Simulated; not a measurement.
# Ir6Y6, a composed functional: a self-consistent calculation at fixed positions

Program: an electronic-structure code (development build), plane waves with its own PAW datasets. The cell is a slab in vacuum. It was generated, and needn't be a real material.

## Input

Lengths are in Å, energies in eV and positions fractional. Keys for the starting density, mixing and convergence are left out.

```yaml
crystal:
  lattice:
    - [4.798328, 0.0, 0.0]
    - [-0.000421, -3.392419, 0.0]
    - [0.0, 0.0, 29.03549213]
  atoms:
    - { symbol: Ir, position: [0.744634, 0.00869, 0.29649088] }
    - { symbol: Ir, position: [0.251879, 0.97597, 0.37131701] }
    - { symbol: Ir, position: [0.756663, 0.997045, 0.46011103] }
    - { symbol: Ir, position: [0.241952, 0.978616, 0.54182292] }
    - { symbol: Ir, position: [0.731934, 0.014485, 0.625618] }
    - { symbol: Ir, position: [0.265475, 0.969647, 0.70725483] }
    - { symbol: "Y", position: [0.234544, 0.465412, 0.29274517] }
    - { symbol: "Y", position: [0.73373, 0.515139, 0.37262173] }
    - { symbol: "Y", position: [0.27041, 0.462755, 0.45487995] }
    - { symbol: "Y", position: [0.752934, 0.482765, 0.5404702] }
    - { symbol: "Y", position: [0.257049, 0.508652, 0.62251548] }
    - { symbol: "Y", position: [0.737346, 0.504144, 0.70658197] }
kpoints:
  mp_grid: { grid: [4, 5, 1], shift: [0.5, 0.0, 0.0] }
magnetization:
  spin_polarized: false
scf:
  occupations: { method: methfessel_paxton, width: 0.0464 }
  lower_state_search: "off"
hamiltonian:
  pseudopotentials: { kind: paw }
  xc: { exchange: { rpbe: 0.23, b88: 0.77 }, correlation: lyp }
efield:
  axis: 3
  dipole_correction: true
  amplitude: -0.068
basis:
  ecutwfc: 420
```

## Result

- Free energy: -94894.9852 eV per cell, -7907.9154 eV per atom (its zero depends on the PAW datasets)
- Energy extrapolated to zero smearing: -94894.9841 eV per cell
- Valence electrons: 168
- k-points at the start of the run: 10
- Spin: not polarised

Electrons near each atom are the smooth valence density's integral over a sphere (radii in Å: Ir 1.40, Y 1.40). The spheres may overlap, only waves up to 11 Å⁻¹ are summed, and the values aren't ionic charges.

| Atom | Electrons |
|---|---|
| Ir 1 | 15.98 |
| Ir 2 | 16.06 |
| Ir 3 | 16.01 |
| Ir 4 | 16.01 |
| Ir 5 | 16.02 |
| Ir 6 | 15.89 |
| Y 7 | 9.04 |
| Y 8 | 9.17 |
| Y 9 | 9.06 |
| Y 10 | 9.10 |
| Y 11 | 9.12 |
| Y 12 | 9.02 |

Long-wave Fourier components of the smooth valence density, as its integral over the cell times exp(-iG·r), in electrons:

| h k l | d, Å | Re | Im |
|---|---|---|---|
| 0 0 1 | 29.035 | -108 | -0.46 |
| 0 0 2 | 14.518 | -0.03 | 0.76 |
| 0 0 3 | 9.678 | 39.5 | 0.39 |
| 0 0 4 | 7.259 | -2.57 | -2.80 |
| 0 0 5 | 5.807 | -26.6 | 3.38 |
| 0 0 6 | 4.839 | 6.53 | -0.14 |
| 1 0 0 | 4.798 | -4.20 | 0.07 |
| 1 0 1 | 4.734 | 7.98 | -2.99 |
| 1 0 -1 | 4.734 | -3.81 | 2.00 |
| 1 0 2 | 4.556 | 1.52 | 2.18 |
| 1 0 -2 | 4.556 | 2.12 | -0.57 |
| 1 0 3 | 4.299 | -10.7 | 1.53 |
| 1 0 -3 | 4.299 | 3.74 | -1.99 |
| 0 0 7 | 4.148 | 17.5 | -3.96 |

This state isn't known to be the ground state.
